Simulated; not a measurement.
# Pb2Tl4Zr2S8, a composed functional: a self-consistent calculation at fixed positions

Program: an electronic-structure code (development build), plane waves with its own PAW datasets. The cell is a slab in vacuum. It was generated, and needn't be a real material.

## Input

Lengths are in Å, energies in eV and positions fractional. Keys for the starting density, mixing and convergence are left out.

```yaml
crystal:
  lattice:
    - [6.684138, 0.0, 0.0]
    - [0.382175, 8.547119, 0.0]
    - [0.0, 0.0, 18.228101]
  atoms:
    - { symbol: Pb, position: [0.939707, 0.271593, 0.254533] }
    - { symbol: Pb, position: [0.474812, 0.031787, 0.244802] }
    - { symbol: Tl, position: [0.818871, 0.539884, 0.060124] }
    - { symbol: Tl, position: [0.710504, 0.040153, 0.051385] }
    - { symbol: Tl, position: [0.258111, 0.290118, 0.075332] }
    - { symbol: Tl, position: [0.333794, 0.797636, 0.03923] }
    - { symbol: Zr, position: [0.968551, 0.740832, 0.254642] }
    - { symbol: Zr, position: [0.408584, 0.534691, 0.257527] }
    - { symbol: S, position: [0.2541, 0.778943, 0.333567] }
    - { symbol: S, position: [0.633945, 0.737535, 0.201731] }
    - { symbol: S, position: [0.090221, 0.569208, 0.164947] }
    - { symbol: S, position: [0.759943, 0.546893, 0.31835] }
    - { symbol: S, position: [0.832508, 0.978968, 0.342357] }
    - { symbol: S, position: [0.065014, 0.008277, 0.190065] }
    - { symbol: S, position: [0.599497, 0.32746, 0.183912] }
    - { symbol: S, position: [0.353388, 0.288228, 0.35974] }
kpoints:
  mp_grid: { grid: [3, 2, 1], shift: [0.5, 0.5, 0.0] }
magnetization:
  spin_polarized: false
scf:
  occupations: { method: fermi_dirac, width: 0.0375 }
  lower_state_search: "off"
hamiltonian:
  pseudopotentials: { kind: paw }
  xc: { exchange: r2scan, correlation: pbe }
basis:
  ecutwfc: 500
```

## Result

- Free energy: -85308.7678 eV per cell, -5331.7980 eV per atom (its zero depends on the PAW datasets)
- Energy extrapolated to zero smearing: -85308.7505 eV per cell
- Valence electrons: 152
- k-points at the start of the run: 3
- Spin: not polarised

Electrons near each atom are the smooth valence density's integral over a sphere (radii in Å: Pb 1.40, Tl 1.40, Zr 1.40, S 1.32). The spheres may overlap, only waves up to 11 Å⁻¹ are summed, and the values aren't ionic charges.

| Atom | Electrons |
|---|---|
| Pb 1 | 11.88 |
| Pb 2 | 11.81 |
| Tl 3 | 11.17 |
| Tl 4 | 11.11 |
| Tl 5 | 11.14 |
| Tl 6 | 11.11 |
| Zr 7 | 10.17 |
| Zr 8 | 9.81 |
| S 9 | 5.33 |
| S 10 | 5.46 |
| S 11 | 5.54 |
| S 12 | 5.37 |
| S 13 | 5.12 |
| S 14 | 5.28 |
| S 15 | 5.38 |
| S 16 | 5.06 |

Long-wave Fourier components of the smooth valence density, as its integral over the cell times exp(-iG·r), in electrons:

| h k l | d, Å | Re | Im |
|---|---|---|---|
| 0 0 1 | 18.228 | 43.1 | -110 |
| 0 0 2 | 9.114 | -36.1 | -25.5 |
| 0 1 0 | 8.547 | -2.36 | 2.73 |
| 0 1 1 | 7.739 | 0.42 | 4.46 |
| 0 1 -1 | 7.739 | -0.90 | -2.56 |
| 1 0 0 | 6.678 | -2.42 | 1.68 |
| 1 0 1 | 6.270 | -1.18 | 0.36 |
| 1 0 -1 | 6.270 | -4.68 | 2.07 |
| 0 1 2 | 6.234 | -0.12 | 2.92 |
| 0 1 -2 | 6.234 | 6.97 | -2.68 |
| 0 0 3 | 6.076 | 23.1 | 9.99 |
| 1 0 2 | 5.386 | -3.95 | -1.94 |
| 1 0 -2 | 5.386 | -5.77 | -2.28 |
| 1 1 0 | 5.380 | -7.10 | 2.71 |

This state isn't known to be the ground state.
